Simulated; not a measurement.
# Np2Sb2, PBE: a self-consistent calculation at fixed positions

Program: an electronic-structure code (development build), plane waves with its own PAW datasets. The cell matches entry 1538581 of the Crystallography Open Database, at 1.003 times its volume per atom.

## Input

Lengths are in Å, energies in eV and positions fractional. Keys for the starting density, mixing and convergence are left out.

```yaml
crystal:
  lattice:
    - [3.13022394, 3.13022394, 6.26044788]
    - [6.26044788, 3.13022394, 3.13022394]
    - [3.13022394, 6.26044788, 3.13022394]
  atoms:
    - { symbol: Np, position: [0.0, 0.0, 0.0] }
    - { symbol: Np, position: [0.5, 0.5, 0.5] }
    - { symbol: Sb, position: [0.25, 0.25, 0.25] }
    - { symbol: Sb, position: [0.75, 0.75, 0.75] }
kpoints:
  mp_grid: { grid: [5, 5, 5], shift: [0.5, 0.5, 0.5] }
magnetization:
  spin_polarized: true
scf:
  occupations: { method: fermi_dirac, width: 0.0529 }
hamiltonian:
  pseudopotentials: { kind: paw }
  xc: pbe
basis:
  ecutwfc: 420
```

## Result

- Free energy: -42099.4895 eV per cell, -10524.8724 eV per atom (its zero depends on the PAW datasets)
- Energy extrapolated to zero smearing: -42099.4626 eV per cell
- Valence electrons: 60
- k-points at the start of the run: 63 (the crystal's symmetry wasn't imposed)
- Spin: collinear
- Total spin moment of the cell: about 7.9 μB

Electrons near each atom are the smooth valence density's integral over a sphere (radii in Å: Np 1.40, Sb 1.40). The spheres may overlap, only waves up to 11 Å⁻¹ are summed, and the values aren't ionic charges. The spin moments are the program's own, from other spheres that don't overlap.

| Atom | Electrons | Spin moment, μB |
|---|---|---|
| Np 1 | 12.04 | 3.69 |
| Np 2 | 12.04 | 3.68 |
| Sb 3 | 13.34 | -0.12 |
| Sb 4 | 13.34 | -0.12 |

Long-wave Fourier components of the smooth valence density, as the integral over the cell of the density times exp(-iG·r), in electrons:

| h k l | d, Å | Re | Im |
|---|---|---|---|
| 2 2 2 | 3.615 | -4.18 | 0.00 |
| 0 1 1 | 3.615 | -4.16 | 0.00 |
| 1 0 1 | 3.615 | -4.16 | 0.00 |
| 1 1 0 | 3.615 | -4.16 | 0.00 |
| 1 1 2 | 3.130 | 32.2 | 0.00 |
| 1 2 1 | 3.130 | 32.2 | 0.00 |
| 2 1 1 | 3.130 | 32.2 | 0.00 |
| 3 2 3 | 2.213 | 20.8 | 0.00 |
| 2 3 3 | 2.213 | 20.8 | 0.00 |
| 0 1 -1 | 2.213 | 20.8 | 0.00 |
| 1 0 -1 | 2.213 | 20.8 | 0.00 |
| 1 -1 0 | 2.213 | 20.8 | 0.00 |
| 3 3 2 | 2.213 | 20.8 | 0.00 |
| 3 4 3 | 1.888 | -5.64 | 0.00 |

This state isn't known to be the ground state. An open f shell has many self-consistent states, and a run often ends in a higher one.
